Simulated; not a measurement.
# ReN2F6, PBE: a self-consistent calculation at fixed positions

Program: an electronic-structure code (development build), plane waves with its own PAW datasets. The cell is strained, with displaced atoms. It was generated, and needn't be a real material.

## Input

Lengths are in Å, energies in eV and positions fractional. Keys for the starting density, mixing and convergence are left out.

```yaml
crystal:
  lattice:
    - [3.088142, 5.452513, 0.011962]
    - [-3.006155, 5.405177, -0.00496]
    - [0.013166, 0.003145, 4.774079]
  atoms:
    - { symbol: Re, position: [0.992173, 0.970966, 0.969422] }
    - { symbol: "N", position: [0.683666, 0.700693, 0.736164] }
    - { symbol: "N", position: [0.293907, 0.368686, 0.269954] }
    - { symbol: F, position: [0.34322, 0.801519, 0.242294] }
    - { symbol: F, position: [0.824985, 0.336173, 0.245366] }
    - { symbol: F, position: [0.855991, 0.822068, 0.297366] }
    - { symbol: F, position: [0.166729, 0.132396, 0.736732] }
    - { symbol: F, position: [0.149485, 0.702412, 0.795372] }
    - { symbol: F, position: [0.660563, 0.152554, 0.768235] }
kpoints:
  mp_grid: { grid: [4, 4, 4], shift: [0.5, 0.0, 0.0] }
magnetization:
  spin_polarized: false
scf:
  occupations: { method: fermi_dirac }
  lower_state_search: "off"
hamiltonian:
  pseudopotentials: { kind: paw }
  xc: pbe
basis:
  ecutwfc: 420
```

## Result

- Free energy: -16463.7891 eV per cell, -1829.3099 eV per atom (its zero depends on the PAW datasets)
- Energy extrapolated to zero smearing: -16463.3907 eV per cell
- Valence electrons: 67
- k-points at the start of the run: 32
- Spin: not polarised

Electrons near each atom are the smooth valence density's integral over a sphere (radii in Å: Re 1.40, N 1.02, F 0.96). The spheres may overlap, only waves up to 11 Å⁻¹ are summed, and the values aren't ionic charges.

| Atom | Electrons |
|---|---|
| Re 1 | 13.88 |
| N 2 | 3.93 |
| N 3 | 3.93 |
| F 4 | 6.51 |
| F 5 | 6.51 |
| F 6 | 6.53 |
| F 7 | 6.53 |
| F 8 | 6.84 |
| F 9 | 6.57 |

Long-wave Fourier components of the smooth valence density, as its integral over the cell times exp(-iG·r), in electrons:

| h k l | d, Å | Re | Im |
|---|---|---|---|
| 1 1 0 | 5.428 | 14.9 | 3.48 |
| 1 0 0 | 5.349 | 15.6 | 0.58 |
| 0 1 0 | 5.279 | 15.0 | 5.40 |
| 0 0 1 | 4.774 | 10.5 | 1.82 |
| 1 1 1 | 3.587 | 7.69 | 2.78 |
| 1 1 -1 | 3.583 | 15.4 | 1.97 |
| 1 0 1 | 3.571 | 11.1 | 0.31 |
| 1 0 -1 | 3.552 | 5.70 | -2.65 |
| 0 1 -1 | 3.548 | 4.83 | -5.73 |
| 0 1 1 | 3.534 | 11.2 | 9.01 |
| 2 1 0 | 3.133 | 3.00 | 0.93 |
| 1 2 0 | 3.091 | 2.67 | 3.51 |
| 1 -1 0 | 3.047 | 3.23 | -2.13 |
| 2 2 0 | 2.714 | -10.4 | 1.30 |

This state isn't known to be the ground state.
